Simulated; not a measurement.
# In4Zr2, PBE: a self-consistent calculation at fixed positions

Program: an electronic-structure code (development build), plane waves with its own PAW datasets. The cell is a known structure type with other elements put in, then strained and with its atoms displaced. It was generated, and needn't be a real material.

## Input

Lengths are in Å, energies in eV and positions fractional. Keys for the starting density, mixing and convergence are left out.

```yaml
crystal:
  lattice:
    - [0.051189, 4.228213, -0.110554]
    - [7.100568, -2.031479, 0.176693]
    - [-0.077648, 0.114125, -4.429224]
  atoms:
    - { symbol: In, position: [0.066655, 0.983956, 0.966859] }
    - { symbol: In, position: [0.227572, 0.355968, 0.532548] }
    - { symbol: In, position: [0.85941, 0.698822, 0.464026] }
    - { symbol: In, position: [0.492852, 0.960312, 0.555717] }
    - { symbol: Zr, position: [0.29477, 0.65989, 0.936718] }
    - { symbol: Zr, position: [0.65284, 0.270252, 0.087305] }
kpoints:
  mp_grid: { grid: [5, 3, 4], shift: [0.0, 0.5, 0.5] }
magnetization:
  spin_polarized: false
scf:
  occupations: { method: fermi_dirac, width: 0.034 }
  lower_state_search: "off"
hamiltonian:
  pseudopotentials: { kind: paw }
  xc: pbe
basis:
  ecutwfc: 420
```

## Result

- Free energy: -30758.0596 eV per cell, -5126.3433 eV per atom (its zero depends on the PAW datasets)
- Energy extrapolated to zero smearing: -30758.0549 eV per cell
- Valence electrons: 76
- k-points at the start of the run: 30
- Spin: not polarised

Electrons near each atom are the smooth valence density's integral over a sphere (radii in Å: In 1.40, Zr 1.40). The spheres may overlap, only waves up to 11 Å⁻¹ are summed, and the values aren't ionic charges.

| Atom | Electrons |
|---|---|
| In 1 | 11.76 |
| In 2 | 11.62 |
| In 3 | 11.67 |
| In 4 | 11.77 |
| Zr 5 | 10.11 |
| Zr 6 | 9.97 |

Long-wave Fourier components of the smooth valence density, as its integral over the cell times exp(-iG·r), in electrons:

| h k l | d, Å | Re | Im |
|---|---|---|---|
| 0 1 0 | 7.121 | 5.03 | 4.35 |
| 0 0 1 | 4.423 | -3.94 | 4.10 |
| 1 0 0 | 4.077 | -0.20 | -7.49 |
| 1 -1 0 | 4.021 | -0.58 | -3.29 |
| 0 1 -1 | 3.818 | 8.31 | -6.35 |
| 0 1 1 | 3.699 | 0.42 | 0.17 |
| 0 2 0 | 3.561 | -2.75 | 4.44 |
| 1 1 0 | 3.195 | -2.86 | 6.76 |
| 1 -2 0 | 3.117 | -5.42 | -5.13 |
| 1 -1 1 | 3.068 | -9.34 | -3.94 |
| 1 0 1 | 3.060 | 12.4 | -3.16 |
| 1 0 -1 | 2.939 | -4.27 | -1.26 |
| 1 -1 -1 | 2.890 | 3.10 | -3.09 |
| 0 2 -1 | 2.823 | 2.89 | -14.2 |

This state isn't known to be the ground state.
